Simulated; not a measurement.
# O8BaTiPd4, LDA: a self-consistent calculation at fixed positions

Program: an electronic-structure code (development build), plane waves with its own PAW datasets. The cell is a known structure type with other elements put in, at an estimated volume. It was generated, and needn't be a real material.

## Input

Lengths are in Å, energies in eV and positions fractional. Keys for the starting density, mixing and convergence are left out.

```yaml
crystal:
  lattice:
    - [5.429319, 0.0, 0.0]
    - [-2.71466, 4.701929, 0.0]
    - [0.0, 0.0, 8.092869]
  atoms:
    - { symbol: O, position: [0.3333, 0.6667, 0.0] }
    - { symbol: O, position: [0.6667, 0.3333, 0.0] }
    - { symbol: Ba, position: [0.0, 0.0, 0.0] }
    - { symbol: O, position: [0.346, 0.0, 0.297] }
    - { symbol: O, position: [0.0, 0.346, 0.297] }
    - { symbol: O, position: [0.654, 0.654, 0.297] }
    - { symbol: O, position: [0.0, 0.654, 0.703] }
    - { symbol: O, position: [0.654, 0.0, 0.703] }
    - { symbol: O, position: [0.346, 0.346, 0.703] }
    - { symbol: Ti, position: [0.0, 0.0, 0.5] }
    - { symbol: Pd, position: [0.3333, 0.6667, 0.224] }
    - { symbol: Pd, position: [0.3333, 0.6667, 0.776] }
    - { symbol: Pd, position: [0.6667, 0.3333, 0.776] }
    - { symbol: Pd, position: [0.6667, 0.3333, 0.224] }
kpoints:
  mp_grid: { grid: [4, 4, 3], shift: [0.0, 0.0, 0.5] }
magnetization:
  spin_polarized: false
scf:
  occupations: { method: gaussian, width: 0.162 }
  lower_state_search: "off"
hamiltonian:
  pseudopotentials: { kind: paw }
  xc: lda
basis:
  ecutwfc: 420
```

## Result

- Free energy: -40034.3149 eV per cell, -2859.5939 eV per atom (its zero depends on the PAW datasets)
- Energy extrapolated to zero smearing: -40034.2434 eV per cell
- Valence electrons: 142
- k-points at the start of the run: 17
- Spin: not polarised

Electrons near each atom are the smooth valence density's integral over a sphere (radii in Å: O 0.95, Ba 1.40, Ti 1.40, Pd 1.40). The spheres may overlap, only waves up to 11 Å⁻¹ are summed, and the values aren't ionic charges.

| Atom | Electrons |
|---|---|
| O 1 | 5.77 |
| O 2 | 5.77 |
| Ba 3 | 7.29 |
| O 4 | 5.69 |
| O 5 | 5.69 |
| O 6 | 5.68 |
| O 7 | 5.69 |
| O 8 | 5.69 |
| O 9 | 5.68 |
| Ti 10 | 10.26 |
| Pd 11 | 18.42 |
| Pd 12 | 18.42 |
| Pd 13 | 18.42 |
| Pd 14 | 18.42 |

Long-wave Fourier components of the smooth valence density, as its integral over the cell times exp(-iG·r), in electrons:

| h k l | d, Å | Re | Im |
|---|---|---|---|
| 0 0 1 | 8.093 | 9.77 | 0.00 |
| 1 -1 0 | 4.702 | -20.8 | 0.00 |
| 0 1 0 | 4.702 | -20.8 | 0.00 |
| 1 0 0 | 4.702 | -20.8 | 0.00 |
| 1 -1 1 | 4.066 | -12.7 | 0.00 |
| 1 -1 -1 | 4.066 | -12.7 | 0.00 |
| 0 1 1 | 4.066 | -12.6 | 0.00 |
| 0 1 -1 | 4.066 | -12.6 | 0.00 |
| 1 0 1 | 4.066 | -12.6 | 0.00 |
| 1 0 -1 | 4.066 | -12.6 | 0.00 |
| 0 0 2 | 4.046 | -53.6 | 0.00 |
| 1 -1 2 | 3.067 | 29.3 | 0.00 |
| 1 -1 -2 | 3.067 | 29.3 | 0.00 |
| 0 1 2 | 3.067 | 29.3 | 0.00 |

This state isn't known to be the ground state.
